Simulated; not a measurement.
# Dy4N4, a composed functional: a self-consistent calculation at fixed positions

Program: an electronic-structure code (development build), plane waves with its own PAW datasets. The cell is strained, with displaced atoms. It was generated, and needn't be a real material.

## Input

Lengths are in Å, energies in eV and positions fractional. Keys for the starting density, mixing and convergence are left out.

```yaml
crystal:
  lattice:
    - [-2.496968, -0.029519, 2.519858]
    - [2.454181, -4.932114, 2.536109]
    - [2.544639, 4.963534, 2.508492]
  atoms:
    - { symbol: Dy, position: [0.980196, 0.022726, 0.010389] }
    - { symbol: Dy, position: [0.039808, 0.5067, 0.468937] }
    - { symbol: Dy, position: [0.506028, 0.001716, 0.470527] }
    - { symbol: Dy, position: [0.473523, 0.516471, 0.989542] }
    - { symbol: "N", position: [0.977024, 0.224664, 0.725352] }
    - { symbol: "N", position: [0.002798, 0.747889, 0.241341] }
    - { symbol: "N", position: [0.507548, 0.241524, 0.267897] }
    - { symbol: "N", position: [0.494155, 0.72087, 0.706556] }
kpoints:
  mp_grid: { grid: [5, 3, 3], shift: [0.5, 0.0, 0.5] }
magnetization:
  spin_polarized: false
scf:
  occupations: { method: fermi_dirac }
  lower_state_search: "off"
hamiltonian:
  pseudopotentials: { kind: paw }
  xc: { exchange: slater, correlation: lyp }
basis:
  ecutwfc: 420
```

## Result

- Free energy: -42691.5362 eV per cell, -5336.4420 eV per atom (its zero depends on the PAW datasets)
- Energy extrapolated to zero smearing: -42690.1911 eV per cell
- Valence electrons: 100
- k-points at the start of the run: 23
- Spin: not polarised

Electrons near each atom are the smooth valence density's integral over a sphere (radii in Å: Dy 1.40, N 1.02). The spheres may overlap, only waves up to 11 Å⁻¹ are summed, and the values aren't ionic charges.

| Atom | Electrons |
|---|---|
| Dy 1 | 17.94 |
| Dy 2 | 18.06 |
| Dy 3 | 18.07 |
| Dy 4 | 17.92 |
| N 5 | 4.61 |
| N 6 | 4.73 |
| N 7 | 4.76 |
| N 8 | 4.63 |

Long-wave Fourier components of the smooth valence density, as its integral over the cell times exp(-iG·r), in electrons:

| h k l | d, Å | Re | Im |
|---|---|---|---|
| 0 0 1 | 5.794 | -1.74 | -6.68 |
| 0 1 0 | 5.745 | 0.01 | -0.14 |
| 0 1 -1 | 4.947 | -0.04 | 1.34 |
| 0 1 1 | 3.551 | -0.04 | -2.70 |
| 1 0 0 | 3.547 | -0.37 | -3.00 |
| 1 1 0 | 3.042 | 2.37 | 5.15 |
| 1 0 -1 | 3.028 | 2.04 | 3.69 |
| 1 0 1 | 3.022 | 0.93 | 0.36 |
| 0 1 -2 | 3.002 | -1.43 | 3.46 |
| 1 -1 0 | 2.995 | -0.52 | 9.59 |
| 0 2 -1 | 2.981 | -0.20 | -0.12 |
| 1 1 -1 | 2.906 | 34.2 | -8.63 |
| 0 0 2 | 2.897 | 34.6 | 6.78 |
| 0 2 0 | 2.872 | 35.3 | -9.95 |

This state isn't known to be the ground state.
